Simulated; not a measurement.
# Ge2EuY2, r2SCAN +U: a self-consistent calculation at fixed positions

Program: an electronic-structure code (development build), plane waves with its own PAW datasets. The cell is a known structure type with other elements put in, then strained and with its atoms displaced. It was generated, and needn't be a real material.

## Input

Lengths are in Å, energies in eV and positions fractional. Keys for the starting density, mixing and convergence are left out.

```yaml
crystal:
  lattice:
    - [0.069449, 4.509945, -0.100424]
    - [4.32841, 0.069449, -0.076825]
    - [2.297926, 2.419103, -6.235726]
  atoms:
    - { symbol: Ge, position: [0.379047, 0.320293, 0.236818] }
    - { symbol: Ge, position: [0.579049, 0.576621, 0.769] }
    - { symbol: Eu, position: [0.060099, 0.068497, 0.936721] }
    - { symbol: "Y", position: [0.745809, 0.242263, 0.534971] }
    - { symbol: "Y", position: [0.249651, 0.690358, 0.526378] }
kpoints:
  mp_grid: { grid: [4, 5, 3], shift: [0.0, 0.5, 0.0] }
magnetization:
  spin_polarized: true
scf:
  occupations: { method: fermi_dirac }
hamiltonian:
  pseudopotentials: { kind: paw }
  xc: r2scan
  hubbard:
    projectors: all-electron-ortho-atomic
    sites: [{ species: Eu, l: f, u_eff: 5.6 }]
basis:
  ecutwfc: 500
```

## Result

- Free energy: -25105.5640 eV per cell, -5021.1128 eV per atom (its zero depends on the PAW datasets)
- Energy extrapolated to zero smearing: -25105.5190 eV per cell
- Valence electrons: 67
- k-points at the start of the run: 31
- Spin: collinear
- Total spin moment of the cell: about 7.2 μB

Electrons near each atom are the smooth valence density's integral over a sphere (radii in Å: Ge 1.40, Eu 1.40, Y 1.40). The spheres may overlap, only waves up to 11 Å⁻¹ are summed, and the values aren't ionic charges. The spin moments are the program's own, from other spheres that don't overlap.

| Atom | Electrons | Spin moment, μB |
|---|---|---|
| Ge 1 | 13.01 | -0.07 |
| Ge 2 | 13.47 | -0.04 |
| Eu 3 | 14.93 | 6.92 |
| Y 4 | 9.24 | 0.01 |
| Y 5 | 9.23 | 0.02 |

Eigenvalues of the Hubbard occupation matrices (spin up; spin down):

- Eu 3 4f: 0.98 0.99 0.99 0.99 0.99 0.99 0.99; 0.00 0.00 0.00 0.00 0.00 0.00 0.00

Long-wave Fourier components of the smooth valence density, as its integral over the cell times exp(-iG·r), in electrons:

| h k l | d, Å | Re | Im |
|---|---|---|---|
| 0 0 1 | 6.140 | -1.62 | 8.98 |
| 1 0 1 | 4.289 | -3.00 | -1.48 |
| 1 0 0 | 4.173 | -7.09 | -7.01 |
| 0 1 1 | 4.122 | -2.13 | -5.77 |
| 0 1 0 | 4.038 | -6.01 | -10.5 |
| 1 1 1 | 3.168 | 16.6 | 4.03 |
| 1 0 2 | 3.096 | 23.1 | 5.20 |
| 1 -1 0 | 3.074 | 18.6 | -1.07 |
| 0 0 2 | 3.070 | -2.57 | 3.67 |
| 0 1 2 | 3.023 | 17.1 | 6.93 |
| 1 0 -1 | 2.967 | 17.0 | -5.07 |
| 0 1 -1 | 2.925 | 19.5 | -2.14 |
| 1 1 2 | 2.880 | 20.1 | -1.12 |
| 1 1 0 | 2.756 | 17.6 | -3.45 |

This state isn't known to be the ground state.
